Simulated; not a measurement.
# Co2Ge, PBE: a self-consistent calculation at fixed positions

Program: an electronic-structure code (development build), plane waves with its own PAW datasets. The cell is a crystal's, with a point defect. It was generated, and needn't be a real material.

## Input

Lengths are in Å, energies in eV and positions fractional. Keys for the starting density, mixing and convergence are left out.

```yaml
crystal:
  lattice:
    - [0.047663, 2.918666, 2.891522]
    - [2.982086, 0.006274, 2.93291]
    - [2.938252, 2.91622, 0.050109]
  atoms:
    - { symbol: Co, position: [0.245598, 0.22101, 0.265405] }
    - { symbol: Co, position: [0.793241, 0.770376, 0.743184] }
    - { symbol: Ge, position: [0.048922, 0.941748, 0.922577] }
kpoints:
  mp_grid: { grid: [5, 5, 5], shift: [0.5, 0.0, 0.5] }
magnetization:
  spin_polarized: false
scf:
  occupations: { method: methfessel_paxton, width: 0.0209 }
  lower_state_search: "off"
hamiltonian:
  pseudopotentials: { kind: paw }
  xc: pbe
basis:
  ecutwfc: 420
```

## Result

- Free energy: -14545.1712 eV per cell, -4848.3904 eV per atom (its zero depends on the PAW datasets)
- Energy extrapolated to zero smearing: -14545.1713 eV per cell
- Valence electrons: 48
- k-points at the start of the run: 63
- Spin: not polarised

Electrons near each atom are the smooth valence density's integral over a sphere (radii in Å: Co 1.39, Ge 1.40). The spheres may overlap, only waves up to 11 Å⁻¹ are summed, and the values aren't ionic charges.

| Atom | Electrons |
|---|---|
| Co 1 | 16.52 |
| Co 2 | 16.63 |
| Ge 3 | 13.44 |

Long-wave Fourier components of the smooth valence density, as its integral over the cell times exp(-iG·r), in electrons:

| h k l | d, Å | Re | Im |
|---|---|---|---|
| 1 1 1 | 3.403 | 2.55 | 6.14 |
| 0 1 0 | 3.393 | 13.7 | 3.80 |
| 1 0 0 | 3.329 | 13.6 | -3.57 |
| 0 0 1 | 3.325 | 7.11 | 4.84 |
| 0 1 1 | 2.935 | -18.5 | 7.30 |
| 1 0 1 | 2.914 | -15.0 | 5.43 |
| 1 1 0 | 2.886 | -13.9 | 2.81 |
| 1 2 1 | 2.091 | 22.9 | 4.19 |
| 1 1 2 | 2.069 | 23.0 | 3.48 |
| 1 -1 0 | 2.067 | 25.4 | -7.61 |
| 2 1 1 | 2.054 | 24.8 | -2.63 |
| 0 1 -1 | 2.048 | 26.4 | 0.14 |
| 1 0 -1 | 2.026 | 24.0 | -7.04 |
| 1 2 2 | 1.783 | 6.44 | 5.82 |

This state isn't known to be the ground state.
